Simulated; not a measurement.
# LaSi3Ir, a composed functional: a self-consistent calculation at fixed positions

Program: an electronic-structure code (development build), plane waves with its own PAW datasets. The cell is strained, with displaced atoms. It was generated, and needn't be a real material.

## Input

Lengths are in Å, energies in eV and positions fractional. Keys for the starting density, mixing and convergence are left out.

```yaml
crystal:
  lattice:
    - [0.171805, 4.203274, 0.09182]
    - [4.490843, 0.171805, 0.062256]
    - [2.259798, 2.082048, -4.920731]
  atoms:
    - { symbol: La, position: [0.035909, 0.976857, 0.046219] }
    - { symbol: Si, position: [0.849894, 0.209529, 0.401305] }
    - { symbol: Si, position: [0.302704, 0.805284, 0.454415] }
    - { symbol: Ir, position: [0.682839, 0.614204, 0.688279], spin: 1.0 }
    - { symbol: Si, position: [0.363058, 0.397763, 0.193144] }
kpoints:
  mp_grid: { grid: [3, 3, 2], shift: [0, 0, 0] }
magnetization:
  spin_polarized: true
scf:
  occupations: { method: fermi_dirac, width: 0.0465 }
hamiltonian:
  pseudopotentials: { kind: paw }
  xc: { preset: r2scan0, exx: 0.246 }
basis:
  ecutwfc: 500
```

## Result

The hybrid ran on the mesh above. Its free energy and density were then corrected to a 5×4×4 mesh, by adding the change that an r2SCAN run showed between the two meshes.

- Free energy: -20127.3818 eV per cell, -4025.4764 eV per atom (its zero depends on the PAW datasets)
- Valence electrons: 40
- k-points at the start of the run: 10
- Spin: collinear
- Total spin moment of the cell: about 0.1 μB

Electrons near each atom are the smooth valence density's integral over a sphere (radii in Å: La 1.40, Si 1.40, Ir 1.40). The spheres may overlap, only waves up to 11 Å⁻¹ are summed, and the values aren't ionic charges. The spin moments are the program's own, from other spheres that don't overlap.

| Atom | Electrons | Spin moment, μB |
|---|---|---|
| La 1 | 8.37 | 0.01 |
| Si 2 | 3.81 | 0.01 |
| Si 3 | 3.67 | 0.01 |
| Ir 4 | 16.11 | 0.03 |
| Si 5 | 3.76 | 0.00 |

Long-wave Fourier components of the smooth valence density, as its integral over the cell times exp(-iG·r), in electrons:

| h k l | d, Å | Re | Im |
|---|---|---|---|
| 0 0 1 | 4.993 | -1.85 | 6.25 |
| 0 1 0 | 4.126 | -3.98 | 8.00 |
| 0 1 1 | 4.048 | -1.45 | -12.5 |
| 1 0 0 | 3.923 | -0.14 | 8.27 |
| 1 0 1 | 3.809 | -5.20 | -11.1 |
| 1 1 1 | 3.187 | 13.4 | -0.08 |
| 1 -1 0 | 2.947 | 11.8 | -4.39 |
| 1 1 0 | 2.749 | 2.06 | -8.93 |
| 0 1 -1 | 2.705 | 11.1 | 4.77 |
| 1 0 -1 | 2.661 | 11.9 | 0.27 |
| 0 1 2 | 2.639 | 11.9 | 0.55 |
| 1 1 2 | 2.628 | -0.19 | 5.67 |
| 1 0 2 | 2.556 | 9.45 | -4.41 |
| 1 -1 -1 | 2.552 | -2.64 | -6.01 |

This state isn't known to be the ground state.
